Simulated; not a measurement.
# CrF6Rb2Na, PBE +U: a self-consistent calculation at fixed positions

Program: an electronic-structure code (development build), plane waves with its own PAW datasets. The cell is a known structure type with other elements put in, at an estimated volume. It was generated, and needn't be a real material.

## Input

Lengths are in Å, energies in eV and positions fractional. Keys for the starting density, mixing and convergence are left out.

```yaml
crystal:
  lattice:
    - [0.0, 4.28459968, 4.28459968]
    - [4.28459968, 0.0, 4.28459968]
    - [4.28459968, 4.28459968, 0.0]
  atoms:
    - { symbol: Cr, position: [0.0, 0.0, 0.0], spin: 3.0 }
    - { symbol: F, position: [0.7707, 0.2293, 0.2293] }
    - { symbol: F, position: [0.2293, 0.7707, 0.2293] }
    - { symbol: F, position: [0.2293, 0.7707, 0.7707] }
    - { symbol: F, position: [0.7707, 0.2293, 0.7707] }
    - { symbol: F, position: [0.2293, 0.2293, 0.7707] }
    - { symbol: F, position: [0.7707, 0.7707, 0.2293] }
    - { symbol: Rb, position: [0.25, 0.25, 0.25] }
    - { symbol: Rb, position: [0.75, 0.75, 0.75] }
    - { symbol: Na, position: [0.5, 0.5, 0.5] }
kpoints:
  mp_grid: { grid: [4, 4, 4], shift: [0.0, 0.0, 0.0] }
magnetization:
  spin_polarized: true
scf:
  occupations: { method: fermi_dirac }
  lower_state_search: "off"
hamiltonian:
  pseudopotentials: { kind: paw }
  xc: pbe
  hubbard:
    projectors: all-electron-ortho-atomic
    sites: [{ species: Cr, l: d, u_eff: 4.54 }]
basis:
  ecutwfc: 420
```

## Result

- Free energy: -16258.4265 eV per cell, -1625.8427 eV per atom (its zero depends on the PAW datasets)
- Energy extrapolated to zero smearing: -16258.4265 eV per cell
- Valence electrons: 83
- k-points at the start of the run: 8
- Spin: collinear
- Total spin moment of the cell: about 3.0 μB

Electrons near each atom are the smooth valence density's integral over a sphere (radii in Å: Cr 1.40, F 0.96, Rb 1.40, Na 1.40). The spheres may overlap, only waves up to 11 Å⁻¹ are summed, and the values aren't ionic charges. The spin moments are the program's own, from other spheres that don't overlap.

| Atom | Electrons | Spin moment, μB |
|---|---|---|
| Cr 1 | 13.79 | 2.47 |
| F 2 | 6.72 | 0.00 |
| F 3 | 6.72 | 0.00 |
| F 4 | 6.72 | 0.00 |
| F 5 | 6.72 | 0.00 |
| F 6 | 6.72 | 0.00 |
| F 7 | 6.72 | 0.00 |
| Rb 8 | 7.46 | 0.00 |
| Rb 9 | 7.46 | 0.00 |
| Na 10 | 8.37 | 0.00 |

Eigenvalues of the Hubbard occupation matrices (spin up; spin down):

- Cr 1 3d: 0.25 0.25 0.98 0.98 0.98; 0.07 0.07 0.07 0.18 0.18

Long-wave Fourier components of the smooth valence density, as its integral over the cell times exp(-iG·r), in electrons:

| h k l | d, Å | Re | Im |
|---|---|---|---|
| 0 0 1 | 4.947 | 8.80 | 0.00 |
| 0 1 0 | 4.947 | 8.80 | 0.00 |
| 1 0 0 | 4.947 | 8.80 | 0.00 |
| 1 1 1 | 4.947 | 8.80 | 0.00 |
| 0 1 1 | 4.285 | 19.6 | 0.00 |
| 1 0 1 | 4.285 | 19.6 | 0.00 |
| 1 1 0 | 4.285 | 19.6 | 0.00 |
| 0 1 -1 | 3.030 | 14.0 | 0.00 |
| 1 0 -1 | 3.030 | 14.0 | 0.00 |
| 1 1 2 | 3.030 | 14.0 | 0.00 |
| 1 2 1 | 3.030 | 14.0 | 0.00 |
| 1 -1 0 | 3.030 | 14.0 | 0.00 |
| 2 1 1 | 3.030 | 14.0 | 0.00 |
| 0 1 2 | 2.584 | 0.82 | 0.00 |

This state isn't known to be the ground state.
